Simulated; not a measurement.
# Fe6P3, r2SCAN: a self-consistent calculation at fixed positions

Program: an electronic-structure code (development build), plane waves with its own PAW datasets. The cell matches entry 9012616 of the Crystallography Open Database, at 0.972 times its volume per atom.

## Input

Lengths are in Å, energies in eV and positions fractional. Keys for the starting density, mixing and convergence are left out.

```yaml
crystal:
  lattice:
    - [5.82156259, 0.0, 0.0]
    - [-2.91078129, 5.0416198, 0.0]
    - [0.0, 0.0, 3.40457897]
  atoms:
    - { symbol: Fe, position: [0.256, 0.0, 0.0] }
    - { symbol: Fe, position: [0.744, 0.744, 0.0] }
    - { symbol: Fe, position: [0.0, 0.256, 0.0] }
    - { symbol: Fe, position: [0.589, 0.0, 0.5] }
    - { symbol: Fe, position: [0.411, 0.411, 0.5] }
    - { symbol: Fe, position: [0.0, 0.589, 0.5] }
    - { symbol: P, position: [0.33333, 0.66667, 0.0] }
    - { symbol: P, position: [0.66667, 0.33333, 0.0] }
    - { symbol: P, position: [0.0, 0.0, 0.5] }
kpoints:
  mp_grid: { grid: [4, 4, 5], shift: [0.0, 0.0, 0.5] }
magnetization:
  spin_polarized: false
scf:
  occupations: { method: fermi_dirac }
  lower_state_search: "off"
hamiltonian:
  pseudopotentials: { kind: paw }
  xc: r2scan
basis:
  ecutwfc: 500
```

## Result

- Free energy: -29192.9855 eV per cell, -3243.6651 eV per atom (its zero depends on the PAW datasets)
- Energy extrapolated to zero smearing: -29192.7918 eV per cell
- Valence electrons: 111
- k-points at the start of the run: 12
- Spin: not polarised

Electrons near each atom are the smooth valence density's integral over a sphere (radii in Å: Fe 1.40, P 1.39). The spheres may overlap, only waves up to 11 Å⁻¹ are summed, and the values aren't ionic charges.

| Atom | Electrons |
|---|---|
| Fe 1 | 16.60 |
| Fe 2 | 16.60 |
| Fe 3 | 16.60 |
| Fe 4 | 16.01 |
| Fe 5 | 16.01 |
| Fe 6 | 16.01 |
| P 7 | 5.39 |
| P 8 | 5.39 |
| P 9 | 5.56 |

Long-wave Fourier components of the smooth valence density, as its integral over the cell times exp(-iG·r), in electrons:

| h k l | d, Å | Re | Im |
|---|---|---|---|
| 1 0 0 | 5.042 | 3.24 | 0.00 |
| 1 -1 0 | 5.042 | 3.24 | 0.00 |
| 0 1 0 | 5.042 | 3.24 | 0.00 |
| 0 0 1 | 3.405 | 2.36 | 0.00 |
| 1 1 0 | 2.911 | -21.4 | -1.33 |
| 2 -1 0 | 2.911 | -21.4 | 1.33 |
| 1 -2 0 | 2.911 | -21.4 | -1.33 |
| 0 1 1 | 2.821 | 14.8 | 0.00 |
| 0 1 -1 | 2.821 | 14.8 | 0.00 |
| 1 0 1 | 2.821 | 14.8 | 0.00 |
| 1 0 -1 | 2.821 | 14.8 | 0.00 |
| 1 -1 1 | 2.821 | 14.8 | 0.00 |
| 1 -1 -1 | 2.821 | 14.8 | 0.00 |
| 2 0 0 | 2.521 | 8.98 | 0.00 |

This state isn't known to be the ground state.
